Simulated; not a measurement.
# LaBAl2Ru2, PBE: a self-consistent calculation at fixed positions

Program: an electronic-structure code (development build), plane waves with its own PAW datasets. The cell is strained, with displaced atoms. It was generated, and needn't be a real material.

## Input

Lengths are in Å, energies in eV and positions fractional. Keys for the starting density, mixing and convergence are left out.

```yaml
crystal:
  lattice:
    - [4.333759, 0.034155, -0.043177]
    - [0.034155, 4.147618, -0.081055]
    - [-0.058054, -0.108984, 5.761232]
  atoms:
    - { symbol: La, position: [0.016685, 0.003763, 0.501681] }
    - { symbol: B, position: [0.001635, 0.045632, 0.99146] }
    - { symbol: Al, position: [0.504075, 0.490249, 0.235991] }
    - { symbol: Al, position: [0.497565, 0.446548, 0.734534] }
    - { symbol: Ru, position: [0.012028, 0.489982, 0.991708] }
    - { symbol: Ru, position: [0.516667, 0.035762, 0.002248] }
kpoints:
  mp_grid: { grid: [4, 4, 3], shift: [0.5, 0.0, 0.5] }
magnetization:
  spin_polarized: false
scf:
  occupations: { method: gaussian, width: 0.0429 }
  lower_state_search: "off"
hamiltonian:
  pseudopotentials: { kind: paw }
  xc: pbe
basis:
  ecutwfc: 420
```

## Result

- Free energy: -19240.9583 eV per cell, -3206.8264 eV per atom (its zero depends on the PAW datasets)
- Energy extrapolated to zero smearing: -19240.9569 eV per cell
- Valence electrons: 52
- k-points at the start of the run: 24
- Spin: not polarised

Electrons near each atom are the smooth valence density's integral over a sphere (radii in Å: La 1.40, B 1.15, Al 1.40, Ru 1.40). The spheres may overlap, only waves up to 11 Å⁻¹ are summed, and the values aren't ionic charges.

| Atom | Electrons |
|---|---|
| La 1 | 8.21 |
| B 2 | 3.29 |
| Al 3 | 2.49 |
| Al 4 | 2.39 |
| Ru 5 | 15.54 |
| Ru 6 | 15.49 |

Long-wave Fourier components of the smooth valence density, as its integral over the cell times exp(-iG·r), in electrons:

| h k l | d, Å | Re | Im |
|---|---|---|---|
| 0 0 1 | 5.757 | 22.1 | 0.74 |
| 1 0 0 | 4.333 | 5.70 | -0.33 |
| 0 1 0 | 4.145 | 5.34 | -4.80 |
| 1 0 -1 | 3.495 | -3.43 | -0.04 |
| 1 0 1 | 3.430 | -3.13 | 1.71 |
| 0 1 -1 | 3.426 | -3.84 | -2.96 |
| 0 1 1 | 3.304 | -3.17 | -3.92 |
| 1 1 0 | 3.019 | -12.6 | 2.62 |
| 1 -1 0 | 2.972 | -12.9 | 0.04 |
| 0 0 2 | 2.879 | 22.5 | 0.59 |
| 1 1 -1 | 2.720 | -19.2 | 3.30 |
| 1 -1 1 | 2.656 | -19.0 | 0.50 |
| 1 1 1 | 2.629 | -18.4 | 2.63 |
| 1 -1 -1 | 2.626 | -18.7 | 0.98 |

This state isn't known to be the ground state.
